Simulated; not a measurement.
# Lu2H4, a composed functional: a self-consistent calculation at fixed positions

Program: an electronic-structure code (development build), plane waves with its own PAW datasets. The cell is disordered. It was generated, and needn't be a real material.

## Input

Lengths are in Å, energies in eV and positions fractional. Keys for the starting density, mixing and convergence are left out.

```yaml
crystal:
  lattice:
    - [4.853498, -0.494727, -0.890802]
    - [-0.404281, 4.128532, 0.090556]
    - [-0.129434, 0.198422, 3.585539]
  atoms:
    - { symbol: Lu, position: [0.262427, 0.420777, 0.594673] }
    - { symbol: Lu, position: [0.879098, 0.847264, 0.003706] }
    - { symbol: H, position: [0.705647, 0.512891, 0.523182] }
    - { symbol: H, position: [0.641031, 0.25215, 0.931487] }
    - { symbol: H, position: [0.333305, 0.110832, 0.129266] }
    - { symbol: H, position: [0.716434, 0.357801, 0.253238] }
kpoints:
  mp_grid: { grid: [4, 5, 5], shift: [0.0, 0.5, 0.5] }
magnetization:
  spin_polarized: false
scf:
  occupations: { method: fermi_dirac, width: 0.0771 }
  lower_state_search: "off"
hamiltonian:
  pseudopotentials: { kind: paw }
  xc: { exchange: { b88: 0.84, slater: 0.16 }, correlation: pbesol }
basis:
  ecutwfc: 420
```

## Result

- Free energy: -29510.5209 eV per cell, -4918.4202 eV per atom (its zero depends on the PAW datasets)
- Energy extrapolated to zero smearing: -29510.4968 eV per cell
- Valence electrons: 54
- k-points at the start of the run: 51
- Spin: not polarised

Electrons near each atom are the smooth valence density's integral over a sphere (radii in Å: Lu 1.40, H 0.66). The spheres may overlap, only waves up to 11 Å⁻¹ are summed, and the values aren't ionic charges.

| Atom | Electrons |
|---|---|
| Lu 1 | 22.92 |
| Lu 2 | 22.95 |
| H 3 | 0.65 |
| H 4 | 0.64 |
| H 5 | 0.62 |
| H 6 | 0.60 |

Long-wave Fourier components of the smooth valence density, as its integral over the cell times exp(-iG·r), in electrons:

| h k l | d, Å | Re | Im |
|---|---|---|---|
| 1 0 0 | 4.753 | 12.3 | -4.99 |
| 0 1 0 | 4.064 | -6.66 | 4.89 |
| 0 0 1 | 3.503 | 3.64 | 9.17 |
| 1 -1 0 | 3.419 | 27.5 | 9.25 |
| 1 0 -1 | 3.152 | 3.52 | 27.0 |
| 1 1 0 | 2.839 | -8.72 | 30.8 |
| 1 -1 -1 | 2.706 | 16.1 | -19.3 |
| 0 1 1 | 2.705 | 25.9 | 10.4 |
| 0 1 -1 | 2.604 | 17.3 | 26.1 |
| 1 0 1 | 2.575 | 20.7 | 22.1 |
| 2 0 0 | 2.377 | -15.1 | 16.3 |
| 1 1 -1 | 2.320 | 10.1 | 7.09 |
| 1 -1 1 | 2.250 | -0.21 | -8.68 |
| 2 -1 0 | 2.241 | 23.8 | -0.90 |

This state isn't known to be the ground state.
